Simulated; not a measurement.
# O4Au2Cs2Na4, r2SCAN: a self-consistent calculation at fixed positions

Program: an electronic-structure code (development build), plane waves with its own PAW datasets. The cell is a known structure type with other elements put in, then strained and with its atoms displaced. It was generated, and needn't be a real material.

## Input

Lengths are in Å, energies in eV and positions fractional. Keys for the starting density, mixing and convergence are left out.

```yaml
crystal:
  lattice:
    - [10.531282, -0.254057, 0.150821]
    - [-0.13555, 5.637505, 0.006819]
    - [0.058822, 0.004985, 4.291858]
  atoms:
    - { symbol: O, position: [0.159395, 0.723005, 0.044879] }
    - { symbol: O, position: [0.860174, 0.246334, 0.00092] }
    - { symbol: O, position: [0.641053, 0.765593, 0.458378] }
    - { symbol: O, position: [0.371634, 0.238391, 0.473583] }
    - { symbol: Au, position: [0.010434, 0.957865, 0.973064] }
    - { symbol: Au, position: [0.501578, 0.510006, 0.526683] }
    - { symbol: Cs, position: [0.005803, 0.494586, 0.513303] }
    - { symbol: Cs, position: [0.497978, 0.028522, 0.000123] }
    - { symbol: Na, position: [0.269966, 0.42852, 0.974295] }
    - { symbol: Na, position: [0.724073, 0.613628, 0.990142] }
    - { symbol: Na, position: [0.767902, 0.113166, 0.482203] }
    - { symbol: Na, position: [0.235418, 0.915265, 0.461068] }
kpoints:
  mp_grid: { grid: [2, 3, 4], shift: [0.0, 0.5, 0.5] }
magnetization:
  spin_polarized: false
scf:
  occupations: { method: gaussian, width: 0.0231 }
  lower_state_search: "off"
hamiltonian:
  pseudopotentials: { kind: paw }
  xc: r2scan
basis:
  ecutwfc: 500
```

## Result

- Free energy: -45929.4825 eV per cell, -3827.4569 eV per atom (its zero depends on the PAW datasets)
- Energy extrapolated to zero smearing: -45929.4825 eV per cell
- Valence electrons: 116
- k-points at the start of the run: 12
- Spin: not polarised

Electrons near each atom are the smooth valence density's integral over a sphere (radii in Å: O 0.95, Au 1.40, Cs 1.40, Na 1.40). The spheres may overlap, only waves up to 11 Å⁻¹ are summed, and the values aren't ionic charges.

| Atom | Electrons |
|---|---|
| O 1 | 5.60 |
| O 2 | 5.51 |
| O 3 | 5.61 |
| O 4 | 5.62 |
| Au 5 | 17.76 |
| Au 6 | 18.02 |
| Cs 7 | 6.73 |
| Cs 8 | 6.74 |
| Na 9 | 8.37 |
| Na 10 | 8.25 |
| Na 11 | 8.30 |
| Na 12 | 8.36 |

Long-wave Fourier components of the smooth valence density, as its integral over the cell times exp(-iG·r), in electrons:

| h k l | d, Å | Re | Im |
|---|---|---|---|
| 1 0 0 | 10.519 | -1.67 | -1.57 |
| 0 1 0 | 5.633 | -0.75 | 4.48 |
| 2 0 0 | 5.260 | 8.83 | -2.37 |
| 1 -1 0 | 5.068 | 19.9 | -2.69 |
| 1 1 0 | 4.869 | 22.8 | 3.43 |
| 0 0 1 | 4.291 | 0.25 | 0.63 |
| 1 0 1 | 4.012 | 27.3 | -0.91 |
| 2 -1 0 | 3.940 | -25.4 | -1.13 |
| 1 0 -1 | 3.934 | 28.9 | -2.00 |
| 2 1 0 | 3.755 | 24.1 | 1.04 |
| 3 0 0 | 3.506 | 0.29 | -1.54 |
| 0 1 1 | 3.419 | 10.1 | 0.79 |
| 0 1 -1 | 3.408 | 6.70 | 8.23 |
| 2 0 1 | 3.371 | -3.18 | 4.92 |

This state isn't known to be the ground state.
